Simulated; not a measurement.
# B2Rh3FSi, a composed functional: a self-consistent calculation at fixed positions

Program: an electronic-structure code (development build), plane waves with its own PAW datasets. The cell is a crystal's, with a point defect. It was generated, and needn't be a real material.

## Input

Lengths are in Å, energies in eV and positions fractional. Keys for the starting density, mixing and convergence are left out.

```yaml
crystal:
  lattice:
    - [2.764247, 4.795885, -0.001144]
    - [-2.752998, 4.789391, -0.017152]
    - [0.008585, -0.005665, 2.989987]
  atoms:
    - { symbol: B, position: [0.306767, 0.311866, 0.986591] }
    - { symbol: B, position: [0.635904, 0.698612, 0.000258] }
    - { symbol: Rh, position: [0.472203, 0.497303, 0.455078] }
    - { symbol: Rh, position: [0.485501, 0.996239, 0.447413] }
    - { symbol: Rh, position: [0.01123, 0.467668, 0.448978] }
    - { symbol: F, position: [0.987411, 0.965046, 0.997413] }
    - { symbol: Si, position: [0.008509, 0.9524, 0.456406] }
kpoints:
  mp_grid: { grid: [2, 2, 4], shift: [0, 0, 0] }
magnetization:
  spin_polarized: false
scf:
  occupations: { method: fermi_dirac }
hamiltonian:
  pseudopotentials: { kind: paw }
  xc:
    exchange: pbe
    correlation: pbe
    exx: { coeff: 0.342, omega: 0.247 }
basis:
  ecutwfc: 420
```

## Result

The hybrid ran on the mesh above. Its free energy and density were then corrected to a 4×4×6 mesh, by adding the change that a PBE run showed between the two meshes.

- Free energy: -20971.7203 eV per cell, -2995.9600 eV per atom (its zero depends on the PAW datasets)
- Valence electrons: 68
- k-points at the start of the run: 12
- Spin: not polarised

Electrons near each atom are the smooth valence density's integral over a sphere (radii in Å: B 1.15, Rh 1.40, F 0.96, Si 1.40). The spheres may overlap, only waves up to 11 Å⁻¹ are summed, and the values aren't ionic charges.

| Atom | Electrons |
|---|---|
| B 1 | 3.22 |
| B 2 | 2.96 |
| Rh 3 | 16.54 |
| Rh 4 | 16.90 |
| Rh 5 | 16.71 |
| F 6 | 7.15 |
| Si 7 | 7.18 |

Long-wave Fourier components of the smooth valence density, as its integral over the cell times exp(-iG·r), in electrons:

| h k l | d, Å | Re | Im |
|---|---|---|---|
| 1 1 0 | 4.793 | -8.51 | 1.23 |
| 1 0 0 | 4.787 | -7.42 | -4.78 |
| 0 1 0 | 4.777 | -6.94 | -0.65 |
| 0 0 1 | 2.990 | -23.5 | -10.0 |
| 2 1 0 | 2.768 | -1.96 | 0.60 |
| 1 2 0 | 2.762 | -3.15 | 2.96 |
| 1 -1 0 | 2.759 | -1.95 | 3.14 |
| 0 1 -1 | 2.542 | 12.6 | 0.26 |
| 1 1 -1 | 2.541 | 11.8 | -1.59 |
| 1 0 1 | 2.539 | 11.1 | 5.67 |
| 1 1 1 | 2.532 | 11.2 | 4.79 |
| 1 0 -1 | 2.532 | 12.8 | 0.72 |
| 0 1 1 | 2.527 | 11.7 | 4.79 |
| 2 2 0 | 2.396 | 28.2 | 9.98 |

This state isn't known to be the ground state.
